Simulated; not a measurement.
# Eu2, PBE: a self-consistent calculation at fixed positions

Program: an electronic-structure code (development build), plane waves with its own PAW datasets. The cell matches entry 9008534 of the Crystallography Open Database, at 0.993 times its volume per atom.

## Input

Lengths are in Å, energies in eV and positions fractional. Keys for the starting density, mixing and convergence are left out.

```yaml
crystal:
  lattice:
    - [-4.53995268, 4.53995268, 4.53995268]
    - [2.26997634, -2.26997634, 2.26997634]
    - [2.26997634, 2.26997634, -2.26997634]
  atoms:
    - { symbol: Eu, position: [0.0, 0.0, 0.0] }
    - { symbol: Eu, position: [0.5, 0.0, 0.0] }
kpoints:
  mp_grid: { grid: [3, 6, 6], shift: [0.5, 0.0, 0.0] }
magnetization:
  spin_polarized: true
scf:
  occupations: { method: fermi_dirac }
hamiltonian:
  pseudopotentials: { kind: paw }
  xc: pbe
basis:
  ecutwfc: 420
```

## Result

- Free energy: -17532.9612 eV per cell, -8766.4806 eV per atom (its zero depends on the PAW datasets)
- Energy extrapolated to zero smearing: -17532.8904 eV per cell
- Valence electrons: 34
- k-points at the start of the run: 56 (the crystal's symmetry wasn't imposed)
- Spin: collinear
- Total spin moment of the cell: about 14.7 μB

Electrons near each atom are the smooth valence density's integral over a sphere (radii in Å: Eu 1.40). The spheres may overlap, only waves up to 11 Å⁻¹ are summed, and the values aren't ionic charges. The spin moments are the program's own, from other spheres that don't overlap.

| Atom | Electrons | Spin moment, μB |
|---|---|---|
| Eu 1 | 14.74 | 7.08 |
| Eu 2 | 14.74 | 7.08 |

Long-wave Fourier components of the smooth valence density, as its integral over the cell times exp(-iG·r), in electrons:

| h k l | d, Å | Re | Im |
|---|---|---|---|
| 0 0 1 | 3.210 | 20.5 | 0.00 |
| 0 1 0 | 3.210 | 20.5 | 0.00 |
| 0 1 -1 | 3.210 | 20.5 | 0.00 |
| 2 0 0 | 3.210 | 20.5 | 0.00 |
| 2 0 -1 | 3.210 | 20.5 | 0.00 |
| 2 -1 0 | 3.210 | 20.5 | 0.00 |
| 2 1 -1 | 2.270 | 14.7 | 0.00 |
| 2 -1 1 | 2.270 | 14.7 | 0.00 |
| 2 -1 -1 | 2.270 | 14.7 | 0.00 |
| 4 0 -1 | 1.853 | 10.6 | 0.00 |
| 4 -1 0 | 1.853 | 10.6 | 0.00 |
| 4 -1 -1 | 1.853 | 10.6 | 0.00 |
| 0 1 1 | 1.853 | 10.6 | 0.00 |
| 0 1 -2 | 1.853 | 10.6 | 0.00 |

This state isn't known to be the ground state.
